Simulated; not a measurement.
# Ge2Ni2Sm2, PBEsol: a self-consistent calculation at fixed positions

Program: an electronic-structure code (development build), plane waves with its own PAW datasets. The cell is a crystal's, with a point defect. It was generated, and needn't be a real material.

## Input

Lengths are in Å, energies in eV and positions fractional. Keys for the starting density, mixing and convergence are left out.

```yaml
crystal:
  lattice:
    - [3.907806, 0.002691, -0.003159]
    - [0.002691, 3.909568, -0.002607]
    - [-0.005942, -0.004904, 7.331417]
  atoms:
    - { symbol: Ge, position: [0.809889, 0.26533, 0.007539] }
    - { symbol: Ni, position: [0.223889, 0.739971, 0.989436] }
    - { symbol: Ni, position: [0.297796, 0.334606, 0.282999] }
    - { symbol: Ge, position: [0.689271, 0.782025, 0.716813] }
    - { symbol: Sm, position: [0.271102, 0.308895, 0.664316] }
    - { symbol: Sm, position: [0.796154, 0.71729, 0.329682] }
kpoints:
  mp_grid: { grid: [5, 5, 3], shift: [0.5, 0.5, 0.5] }
magnetization:
  spin_polarized: false
scf:
  occupations: { method: fermi_dirac }
  lower_state_search: "off"
hamiltonian:
  pseudopotentials: { kind: paw }
  xc: pbesol
basis:
  ecutwfc: 420
```

## Result

- Free energy: -36399.1089 eV per cell, -6066.5182 eV per atom (its zero depends on the PAW datasets)
- Energy extrapolated to zero smearing: -36398.3918 eV per cell
- Valence electrons: 96
- k-points at the start of the run: 38
- Spin: not polarised

Electrons near each atom are the smooth valence density's integral over a sphere (radii in Å: Ge 1.40, Ni 1.38, Sm 1.40). The spheres may overlap, only waves up to 11 Å⁻¹ are summed, and the values aren't ionic charges.

| Atom | Electrons |
|---|---|
| Ge 1 | 12.86 |
| Ni 2 | 17.49 |
| Ni 3 | 17.69 |
| Ge 4 | 13.19 |
| Sm 5 | 13.98 |
| Sm 6 | 13.94 |

Long-wave Fourier components of the smooth valence density, as the integral over the cell of the density times exp(-iG·r), in electrons:

| h k l | d, Å | Re | Im |
|---|---|---|---|
| 0 0 1 | 7.331 | 9.73 | -3.72 |
| 0 1 0 | 3.910 | -13.7 | 2.43 |
| 1 0 0 | 3.908 | -0.46 | -9.30 |
| 0 0 2 | 3.666 | -8.56 | 2.16 |
| 0 1 -1 | 3.452 | 9.34 | -3.33 |
| 1 0 -1 | 3.451 | 12.3 | -0.01 |
| 0 1 1 | 3.448 | -5.44 | 12.6 |
| 1 0 1 | 3.446 | 2.26 | -6.53 |
| 1 1 0 | 2.766 | -11.8 | 11.3 |
| 1 -1 0 | 2.762 | 13.2 | 7.37 |
| 0 1 -2 | 2.676 | 11.9 | 7.38 |
| 1 0 -2 | 2.676 | 13.2 | -3.55 |
| 0 1 2 | 2.672 | -2.20 | 2.81 |
| 1 0 2 | 2.671 | 9.30 | 1.51 |

This state isn't known to be the ground state. Spin polarisation was switched off, and a magnetic state may lie much lower.
